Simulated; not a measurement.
# Y2Li2F8, PBE: a self-consistent calculation at fixed positions

Program: an electronic-structure code (development build), plane waves with its own PAW datasets. The cell is disordered. It was generated, and needn't be a real material.

## Input

Lengths are in Å, energies in eV and positions fractional. Keys for the starting density, mixing and convergence are left out.

```yaml
crystal:
  lattice:
    - [5.019152, 0.562962, 0.424599]
    - [0.976109, 4.589294, 0.528968]
    - [0.712416, -0.87867, 6.563482]
  atoms:
    - { symbol: "Y", position: [0.27246, 0.562013, 0.975669] }
    - { symbol: "Y", position: [0.770558, 0.807168, 0.678016] }
    - { symbol: Li, position: [0.740434, 0.319398, 0.412154] }
    - { symbol: Li, position: [0.680373, 0.015648, 0.114324] }
    - { symbol: F, position: [0.381923, 0.289902, 0.625284] }
    - { symbol: F, position: [0.191491, 0.852817, 0.358471] }
    - { symbol: F, position: [0.889583, 0.672121, 0.295386] }
    - { symbol: F, position: [0.52583, 0.677176, 0.246553] }
    - { symbol: F, position: [0.76411, 0.555944, 0.020695] }
    - { symbol: F, position: [0.266458, 0.385143, 0.390978] }
    - { symbol: F, position: [0.013077, 0.197672, 0.739024] }
    - { symbol: F, position: [0.066084, 0.071666, 0.169981] }
kpoints:
  mp_grid: { grid: [4, 4, 3], shift: [0.0, 0.0, 0.5] }
magnetization:
  spin_polarized: false
scf:
  occupations: { method: fermi_dirac }
  lower_state_search: "off"
hamiltonian:
  pseudopotentials: { kind: paw }
  xc: pbe
basis:
  ecutwfc: 420
```

## Result

- Free energy: -14567.9067 eV per cell, -1213.9922 eV per atom (its zero depends on the PAW datasets)
- Energy extrapolated to zero smearing: -14567.7912 eV per cell
- Valence electrons: 84
- k-points at the start of the run: 26
- Spin: not polarised

Electrons near each atom are the smooth valence density's integral over a sphere (radii in Å: Y 1.40, Li 1.40, F 0.96). The spheres may overlap, only waves up to 11 Å⁻¹ are summed, and the values aren't ionic charges.

| Atom | Electrons |
|---|---|
| Y 1 | 8.64 |
| Y 2 | 8.65 |
| Li 3 | 2.83 |
| Li 4 | 2.86 |
| F 5 | 6.65 |
| F 6 | 6.65 |
| F 7 | 6.72 |
| F 8 | 6.71 |
| F 9 | 6.71 |
| F 10 | 6.67 |
| F 11 | 6.63 |
| F 12 | 6.68 |

Long-wave Fourier components of the smooth valence density, as the integral over the cell of the density times exp(-iG·r), in electrons:

| h k l | d, Å | Re | Im |
|---|---|---|---|
| 0 0 1 | 6.549 | -1.83 | -11.6 |
| 1 0 0 | 4.718 | 7.30 | -4.11 |
| 0 1 0 | 4.463 | -9.28 | 6.60 |
| 1 0 1 | 4.209 | -2.58 | 4.50 |
| 1 1 0 | 3.949 | -2.99 | -0.83 |
| 0 1 -1 | 3.787 | -17.2 | 2.52 |
| 0 1 1 | 3.596 | 8.09 | 7.73 |
| 1 1 1 | 3.548 | -1.44 | -15.2 |
| 1 0 -1 | 3.535 | 5.55 | 6.33 |
| 0 0 2 | 3.274 | -10.8 | -1.46 |
| 1 1 -1 | 3.237 | 11.2 | -1.61 |
| 1 0 2 | 2.954 | 2.26 | -1.43 |
| 1 -1 0 | 2.816 | 19.6 | 1.69 |
| 1 -1 1 | 2.733 | -9.47 | 5.64 |

This state isn't known to be the ground state.
